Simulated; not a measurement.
# Cd2Cu4Co2Se8, a composed functional: a self-consistent calculation at fixed positions

Program: an electronic-structure code (development build), plane waves with its own PAW datasets. The cell is a known structure type with other elements put in, then strained and with its atoms displaced. It was generated, and needn't be a real material.

## Input

Lengths are in Å, energies in eV and positions fractional. Keys for the starting density, mixing and convergence are left out.

```yaml
crystal:
  lattice:
    - [8.070398, 0.201719, 0.123991]
    - [0.171818, 6.701985, -0.140675]
    - [0.10184, -0.13565, 6.180481]
  atoms:
    - { symbol: Cd, position: [0.988542, 0.343174, 0.891381] }
    - { symbol: Cd, position: [0.508836, 0.678459, 0.373789] }
    - { symbol: Cu, position: [0.226457, 0.15656, 0.394342] }
    - { symbol: Cu, position: [0.262096, 0.851057, 0.859665] }
    - { symbol: Cu, position: [0.75686, 0.203746, 0.350084] }
    - { symbol: Cu, position: [0.75407, 0.824538, 0.863389] }
    - { symbol: Co, position: [0.970798, 0.678613, 0.411696] }
    - { symbol: Co, position: [0.492739, 0.310747, 0.894423] }
    - { symbol: Se, position: [0.004124, 0.366061, 0.464627] }
    - { symbol: Se, position: [0.490124, 0.640099, 0.976285] }
    - { symbol: Se, position: [0.004915, 0.680541, 0.024771] }
    - { symbol: Se, position: [0.50108, 0.297787, 0.535371] }
    - { symbol: Se, position: [0.276997, 0.153663, 0.010757] }
    - { symbol: Se, position: [0.216994, 0.850405, 0.5127] }
    - { symbol: Se, position: [0.741237, 0.151576, 0.969602] }
    - { symbol: Se, position: [0.782588, 0.835737, 0.498589] }
kpoints:
  mp_grid: { grid: [3, 3, 3], shift: [0.5, 0.5, 0.0] }
magnetization:
  spin_polarized: false
scf:
  occupations: { method: gaussian, width: 0.1236 }
  lower_state_search: "off"
hamiltonian:
  pseudopotentials: { kind: paw }
  xc:
    exchange: { pbe: { weight: 1.0, kappa: 0.733, mu: 0.2296 } }
    correlation: { pbe: { weight: 1.0, beta: 0.0508 } }
basis:
  ecutwfc: 420
```

## Result

- Free energy: -97151.6773 eV per cell, -6071.9798 eV per atom (its zero depends on the PAW datasets)
- Energy extrapolated to zero smearing: -97151.6292 eV per cell
- Valence electrons: 278
- k-points at the start of the run: 14
- Spin: not polarised

Electrons near each atom are the smooth valence density's integral over a sphere (radii in Å: Cd 1.40, Cu 1.40, Co 1.39, Se 1.40). The spheres may overlap, only waves up to 11 Å⁻¹ are summed, and the values aren't ionic charges.

| Atom | Electrons |
|---|---|
| Cd 1 | 18.93 |
| Cd 2 | 18.82 |
| Cu 3 | 18.82 |
| Cu 4 | 18.90 |
| Cu 5 | 18.55 |
| Cu 6 | 18.72 |
| Co 7 | 17.73 |
| Co 8 | 17.09 |
| Se 9 | 15.36 |
| Se 10 | 15.21 |
| Se 11 | 15.15 |
| Se 12 | 15.13 |
| Se 13 | 15.30 |
| Se 14 | 15.30 |
| Se 15 | 15.27 |
| Se 16 | 15.88 |

Long-wave Fourier components of the smooth valence density, as its integral over the cell times exp(-iG·r), in electrons:

| h k l | d, Å | Re | Im |
|---|---|---|---|
| 1 0 0 | 8.059 | 5.08 | 3.31 |
| 0 1 0 | 6.691 | 6.25 | -0.79 |
| 0 0 1 | 6.174 | -1.02 | 4.45 |
| 1 1 0 | 5.284 | -4.59 | -2.44 |
| 1 -1 0 | 5.022 | -0.67 | -15.1 |
| 1 0 1 | 4.982 | -7.92 | -7.16 |
| 1 0 -1 | 4.824 | -13.9 | 7.00 |
| 0 1 -1 | 4.641 | 6.19 | -9.38 |
| 0 1 1 | 4.441 | -7.79 | 1.47 |
| 1 1 -1 | 4.040 | 11.7 | 3.51 |
| 2 0 0 | 4.030 | -2.41 | 9.62 |
| 1 -1 1 | 4.003 | -0.99 | 6.39 |
| 1 1 1 | 3.989 | -4.21 | 3.53 |
| 1 -1 -1 | 3.797 | -9.83 | 7.95 |

This state isn't known to be the ground state.
